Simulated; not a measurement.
# PdI2Cs2Br4, PBE with spin-orbit coupling: a self-consistent calculation at fixed positions

Program: an electronic-structure code (development build), plane waves with its own PAW datasets. The cell is strained, with displaced atoms. It was generated, and needn't be a real material.

## Input

Lengths are in Å, energies in eV and positions fractional. Keys for the starting density, mixing and convergence are left out.

```yaml
crystal:
  lattice:
    - [-4.444052, 4.428309, 4.796019]
    - [4.283847, -4.354868, 4.577693]
    - [4.45637, 4.367186, -4.727394]
  atoms:
    - { symbol: Pd, position: [0.996294, 0.004372, 0.996401] }
    - { symbol: I, position: [0.330997, 0.357321, 0.012747] }
    - { symbol: I, position: [0.630505, 0.660276, 0.992801] }
    - { symbol: Cs, position: [0.748968, 0.255972, 0.493938] }
    - { symbol: Cs, position: [0.2476, 0.74224, 0.494446] }
    - { symbol: Br, position: [0.20701, 0.201747, 0.399434] }
    - { symbol: Br, position: [0.194564, 0.784098, 0.001961] }
    - { symbol: Br, position: [0.808193, 0.821534, 0.586459] }
    - { symbol: Br, position: [0.806467, 0.209186, 0.994549] }
kpoints:
  mp_grid: { grid: [3, 3, 3], shift: [0.0, 0.0, 0.5] }
magnetization:
  noncollinear: true
  spin_orbit: true
scf:
  occupations: { method: fermi_dirac }
hamiltonian:
  pseudopotentials: { kind: paw_fr }
  xc: pbe
basis:
  ecutwfc: 420
```

## Result

- Free energy: -44499.5873 eV per cell, -4944.3986 eV per atom (its zero depends on the PAW datasets)
- Energy extrapolated to zero smearing: -44499.5763 eV per cell
- Valence electrons: 98
- k-points at the start of the run: 14
- Spin: spinor wavefunctions, with every site's spin moment under 0.01 μB

Electrons near each atom are the smooth valence density's integral over a sphere (radii in Å: Pd 1.40, I 1.40, Cs 1.40, Br 1.40). The spheres may overlap, only waves up to 11 Å⁻¹ are summed, and the values aren't ionic charges.

| Atom | Electrons |
|---|---|
| Pd 1 | 17.16 |
| I 2 | 14.97 |
| I 3 | 14.98 |
| Cs 4 | 6.67 |
| Cs 5 | 6.67 |
| Br 6 | 6.05 |
| Br 7 | 6.02 |
| Br 8 | 6.03 |
| Br 9 | 6.08 |

Long-wave Fourier components of the smooth valence density, as its integral over the cell times exp(-iG·r), in electrons:

| h k l | d, Å | Re | Im |
|---|---|---|---|
| 1 0 -1 | 6.501 | 7.58 | -2.58 |
| 1 0 0 | 6.463 | 6.44 | -1.95 |
| 0 1 -1 | 6.362 | 5.85 | -0.48 |
| 0 1 0 | 6.283 | 5.24 | 0.28 |
| 0 0 1 | 6.208 | 34.2 | -0.93 |
| 1 -1 0 | 6.188 | 33.7 | 6.44 |
| 1 1 -1 | 4.684 | 13.1 | -2.56 |
| 1 -1 1 | 4.397 | 34.0 | 5.09 |
| 1 -1 -1 | 4.368 | 34.7 | 5.43 |
| 2 0 -1 | 3.800 | 15.6 | -3.08 |
| 1 1 -2 | 3.763 | 12.6 | -0.76 |
| 1 1 0 | 3.716 | 16.1 | 0.45 |
| 0 2 -1 | 3.673 | 12.9 | -2.06 |
| 2 -1 0 | 3.657 | -4.26 | -2.97 |

This state isn't known to be the ground state.
